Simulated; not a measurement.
# Bi4Nd2Au2, PBE: a self-consistent calculation at fixed positions

Program: an electronic-structure code (development build), plane waves with its own PAW datasets. The cell is strained, with displaced atoms. It was generated, and needn't be a real material.

## Input

Lengths are in Å, energies in eV and positions fractional. Keys for the starting density, mixing and convergence are left out.

```yaml
crystal:
  lattice:
    - [4.652351, 0.03204, -0.001591]
    - [0.03204, 4.647131, 0.035909]
    - [-0.003408, 0.076928, 9.997747]
  atoms:
    - { symbol: Bi, position: [0.2967, 0.235792, 0.812052] }
    - { symbol: Bi, position: [0.786995, 0.723373, 0.185092] }
    - { symbol: Nd, position: [0.739982, 0.739161, 0.75904], spin: 3.0 }
    - { symbol: Nd, position: [0.271493, 0.242848, 0.23838], spin: -3.0 }
    - { symbol: Bi, position: [0.693991, 0.283222, 0.5178] }
    - { symbol: Bi, position: [0.257749, 0.79219, 0.493278] }
    - { symbol: Au, position: [0.733206, 0.247492, 0.995149] }
    - { symbol: Au, position: [0.248775, 0.737301, 0.002195] }
kpoints:
  mp_grid: { grid: [4, 4, 2], shift: [0.0, 0.5, 0.5] }
magnetization:
  spin_polarized: true
scf:
  occupations: { method: fermi_dirac }
hamiltonian:
  pseudopotentials: { kind: paw }
  xc: pbe
basis:
  ecutwfc: 420
```

## Result

- Free energy: -90551.0788 eV per cell, -11318.8848 eV per atom (its zero depends on the PAW datasets)
- Energy extrapolated to zero smearing: -90550.9250 eV per cell
- Valence electrons: 126
- k-points at the start of the run: 16
- Spin: collinear
- Total spin moment of the cell: about 0.0 μB

Electrons near each atom are the smooth valence density's integral over a sphere (radii in Å: Bi 1.40, Nd 1.40, Au 1.40). The spheres may overlap, only waves up to 11 Å⁻¹ are summed, and the values aren't ionic charges. The spin moments are the program's own, from other spheres that don't overlap.

| Atom | Electrons | Spin moment, μB |
|---|---|---|
| Bi 1 | 12.94 | -0.01 |
| Bi 2 | 12.92 | 0.02 |
| Nd 3 | 11.58 | 3.36 |
| Nd 4 | 11.56 | -3.39 |
| Bi 5 | 12.89 | 0.00 |
| Bi 6 | 12.88 | 0.01 |
| Au 7 | 17.85 | 0.00 |
| Au 8 | 17.84 | 0.00 |

Long-wave Fourier components of the smooth valence density, as its integral over the cell times exp(-iG·r), in electrons:

| h k l | d, Å | Re | Im |
|---|---|---|---|
| 0 0 1 | 9.997 | 20.9 | 1.39 |
| 0 0 2 | 4.998 | 17.9 | -1.69 |
| 1 0 0 | 4.652 | -8.52 | -0.50 |
| 0 1 0 | 4.646 | -1.47 | -0.29 |
| 0 1 1 | 4.239 | 1.35 | 1.12 |
| 1 0 -1 | 4.219 | 4.00 | 5.52 |
| 1 0 1 | 4.216 | 0.75 | -4.16 |
| 0 1 -1 | 4.189 | -5.11 | -1.07 |
| 0 1 2 | 3.430 | 9.60 | 2.57 |
| 1 0 -2 | 3.407 | -14.6 | 1.91 |
| 1 0 2 | 3.404 | 9.07 | -3.44 |
| 0 1 -2 | 3.377 | -8.80 | -1.90 |
| 0 0 3 | 3.332 | -10.7 | 1.90 |
| 1 1 0 | 3.310 | 10.4 | 3.21 |

This state isn't known to be the ground state. An open f shell has many self-consistent states, and a run often ends in a higher one.
